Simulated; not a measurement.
# Rh2Cr2B4, a composed functional: a self-consistent calculation at fixed positions

Program: an electronic-structure code (development build), plane waves with its own PAW datasets. The cell is a known structure type with other elements put in, at an estimated volume. It was generated, and needn't be a real material.

## Input

Lengths are in Å, energies in eV and positions fractional. Keys for the starting density, mixing and convergence are left out.

```yaml
crystal:
  lattice:
    - [3.204395, 0.0, 0.0]
    - [0.0, 3.605866, 0.0]
    - [0.0, 0.0, 7.102001]
  atoms:
    - { symbol: Rh, position: [0.25, 0.75, 0.32245] }
    - { symbol: Rh, position: [0.75, 0.25, 0.67755] }
    - { symbol: Cr, position: [0.75, 0.25, 0.0906] }
    - { symbol: Cr, position: [0.25, 0.75, 0.9094] }
    - { symbol: B, position: [0.75, 0.75, 0.0557] }
    - { symbol: B, position: [0.25, 0.25, 0.9443] }
    - { symbol: B, position: [0.75, 0.25, 0.3473] }
    - { symbol: B, position: [0.25, 0.75, 0.6527] }
kpoints:
  mp_grid: { grid: [4, 3, 2], shift: [0, 0, 0] }
magnetization:
  spin_polarized: false
scf:
  occupations: { method: fermi_dirac }
hamiltonian:
  pseudopotentials: { kind: paw }
  xc: { exchange: pbesol, correlation: pbesol, exx: { coeff: 0.144 } }
basis:
  ecutwfc: 420
```

## Result

The hybrid ran on the mesh above. Its free energy and density were then corrected to a 6×5×3 mesh, by adding the change that a PBEsol run showed between the two meshes.

- Free energy: -20014.8994 eV per cell, -2501.8624 eV per atom (its zero depends on the PAW datasets)
- Valence electrons: 74
- k-points at the start of the run: 12
- Spin: not polarised

Electrons near each atom are the smooth valence density's integral over a sphere (radii in Å: Rh 1.40, Cr 1.40, B 1.15). The spheres may overlap, only waves up to 11 Å⁻¹ are summed, and the values aren't ionic charges.

| Atom | Electrons |
|---|---|
| Rh 1 | 16.23 |
| Rh 2 | 16.23 |
| Cr 3 | 15.17 |
| Cr 4 | 15.17 |
| B 5 | 3.76 |
| B 6 | 3.76 |
| B 7 | 2.83 |
| B 8 | 2.83 |

Long-wave Fourier components of the smooth valence density, as its integral over the cell times exp(-iG·r), in electrons:

| h k l | d, Å | Re | Im |
|---|---|---|---|
| 0 0 1 | 7.102 | 10.1 | 0.00 |
| 0 0 2 | 3.551 | -4.49 | 0.00 |
| 0 1 1 | 3.215 | 8.24 | 0.00 |
| 0 1 -1 | 3.215 | -8.24 | 0.00 |
| 1 0 1 | 2.921 | -5.80 | 0.00 |
| 1 0 -1 | 2.921 | 5.80 | 0.00 |
| 0 1 2 | 2.530 | -26.4 | 0.00 |
| 0 1 -2 | 2.530 | 26.4 | 0.00 |
| 1 1 0 | 2.395 | 32.6 | 0.00 |
| 1 -1 0 | 2.395 | -32.6 | 0.00 |
| 1 0 2 | 2.379 | 27.3 | 0.00 |
| 1 0 -2 | 2.379 | -27.3 | 0.00 |
| 0 0 3 | 2.367 | 16.9 | 0.00 |
| 1 1 1 | 2.270 | 3.46 | 0.00 |

This state isn't known to be the ground state.
